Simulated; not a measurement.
# Ti2Cd, a composed functional: a self-consistent calculation at fixed positions

Program: an electronic-structure code (development build), plane waves with its own PAW datasets. The cell is strained, with displaced atoms. It was generated, and needn't be a real material.

## Input

Lengths are in Å, energies in eV and positions fractional. Keys for the starting density, mixing and convergence are left out.

```yaml
crystal:
  lattice:
    - [0.026384, 2.831504, 0.001988]
    - [2.832619, 0.026384, 0.013114]
    - [1.398787, 1.424288, -6.62363]
  atoms:
    - { symbol: Ti, position: [0.299976, 0.338518, 0.381695] }
    - { symbol: Ti, position: [0.65965, 0.618005, 0.653794] }
    - { symbol: Cd, position: [0.071106, 0.007761, 0.01298] }
kpoints:
  mp_grid: { grid: [6, 6, 3], shift: [0.5, 0.0, 0.0] }
magnetization:
  spin_polarized: false
scf:
  occupations: { method: cold, width: 0.028 }
  lower_state_search: "off"
hamiltonian:
  pseudopotentials: { kind: paw }
  xc: { exchange: r2scan, correlation: pbesol }
basis:
  ecutwfc: 500
```

## Result

- Free energy: -13292.5486 eV per cell, -4430.8495 eV per atom (its zero depends on the PAW datasets)
- Energy extrapolated to zero smearing: -13292.5485 eV per cell
- Valence electrons: 44
- k-points at the start of the run: 54
- Spin: not polarised

Electrons near each atom are the smooth valence density's integral over a sphere (radii in Å: Ti 1.40, Cd 1.40). The spheres may overlap, only waves up to 11 Å⁻¹ are summed, and the values aren't ionic charges.

| Atom | Electrons |
|---|---|
| Ti 1 | 11.02 |
| Ti 2 | 11.04 |
| Cd 3 | 18.93 |

Long-wave Fourier components of the smooth valence density, as its integral over the cell times exp(-iG·r), in electrons:

| h k l | d, Å | Re | Im |
|---|---|---|---|
| 0 0 1 | 6.631 | 4.21 | 0.08 |
| 0 0 2 | 3.316 | 12.3 | -1.90 |
| 0 1 0 | 2.775 | 4.17 | -1.80 |
| 1 0 0 | 2.769 | 5.78 | -6.24 |
| 1 0 1 | 2.768 | 5.58 | -6.51 |
| 0 1 1 | 2.764 | 10.5 | -1.71 |
| 0 1 -1 | 2.395 | 22.6 | 3.26 |
| 1 0 -1 | 2.385 | 21.3 | -1.34 |
| 1 0 2 | 2.383 | 20.2 | -7.45 |
| 0 1 2 | 2.375 | 20.7 | -3.19 |
| 0 0 3 | 2.210 | 18.5 | -5.44 |
| 1 1 1 | 2.021 | 17.1 | -3.66 |
| 1 -1 0 | 1.984 | 17.7 | -3.63 |
| 0 1 -2 | 1.945 | 2.97 | -1.19 |

This state isn't known to be the ground state.
